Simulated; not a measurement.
# BrBi2LaO4, PBE: a self-consistent calculation at fixed positions

Program: an electronic-structure code (development build), plane waves with its own PAW datasets. The cell is a known structure type with other elements put in, then strained and with its atoms displaced. It was generated, and needn't be a real material.

## Input

Lengths are in Å, energies in eV and positions fractional. Keys for the starting density, mixing and convergence are left out.

```yaml
crystal:
  lattice:
    - [3.871517, 0.028146, 0.155947]
    - [0.028146, 3.870917, 0.227376]
    - [0.366922, 0.534986, 9.152979]
  atoms:
    - { symbol: Br, position: [0.994735, 0.005649, 0.491745] }
    - { symbol: Bi, position: [0.504089, 0.476705, 0.730174] }
    - { symbol: Bi, position: [0.484526, 0.491226, 0.268766] }
    - { symbol: La, position: [0.987365, 0.984725, 0.01255] }
    - { symbol: O, position: [0.505705, 0.003846, 0.845033] }
    - { symbol: O, position: [0.996217, 0.500737, 0.84163] }
    - { symbol: O, position: [0.50552, 0.009582, 0.149898] }
    - { symbol: O, position: [0.965228, 0.502719, 0.158589] }
kpoints:
  mp_grid: { grid: [5, 5, 2], shift: [0.5, 0.0, 0.5] }
magnetization:
  spin_polarized: false
scf:
  occupations: { method: fermi_dirac }
  lower_state_search: "off"
hamiltonian:
  pseudopotentials: { kind: paw }
  xc: pbe
basis:
  ecutwfc: 420
```

## Result

- Free energy: -36099.8394 eV per cell, -4512.4799 eV per atom (its zero depends on the PAW datasets)
- Energy extrapolated to zero smearing: -36099.8394 eV per cell
- Valence electrons: 72
- k-points at the start of the run: 25
- Spin: not polarised

Electrons near each atom are the smooth valence density's integral over a sphere (radii in Å: Br 1.40, Bi 1.40, La 1.40, O 0.95). The spheres may overlap, only waves up to 11 Å⁻¹ are summed, and the values aren't ionic charges.

| Atom | Electrons |
|---|---|
| Br 1 | 6.09 |
| Bi 2 | 12.91 |
| Bi 3 | 12.86 |
| La 4 | 8.56 |
| O 5 | 5.76 |
| O 6 | 5.72 |
| O 7 | 5.78 |
| O 8 | 5.82 |

Long-wave Fourier components of the smooth valence density, as its integral over the cell times exp(-iG·r), in electrons:

| h k l | d, Å | Re | Im |
|---|---|---|---|
| 0 0 1 | 9.084 | 13.0 | -0.94 |
| 0 0 2 | 4.542 | -17.5 | -0.77 |
| 1 0 0 | 3.862 | -9.46 | 1.49 |
| 0 1 0 | 3.851 | -9.29 | -1.84 |
| 0 1 1 | 3.703 | 5.03 | 0.24 |
| 1 0 1 | 3.660 | 3.25 | 0.57 |
| 1 0 -1 | 3.457 | 3.72 | 1.85 |
| 0 1 -1 | 3.406 | 3.36 | 1.03 |
| 0 1 2 | 3.121 | 23.6 | 1.60 |
| 1 0 2 | 3.064 | 23.2 | 0.43 |
| 0 0 3 | 3.028 | -10.9 | -1.77 |
| 1 0 -2 | 2.834 | 18.9 | 0.36 |
| 0 1 -2 | 2.782 | 20.7 | 1.98 |
| 1 1 0 | 2.737 | 2.86 | 2.24 |

This state isn't known to be the ground state.
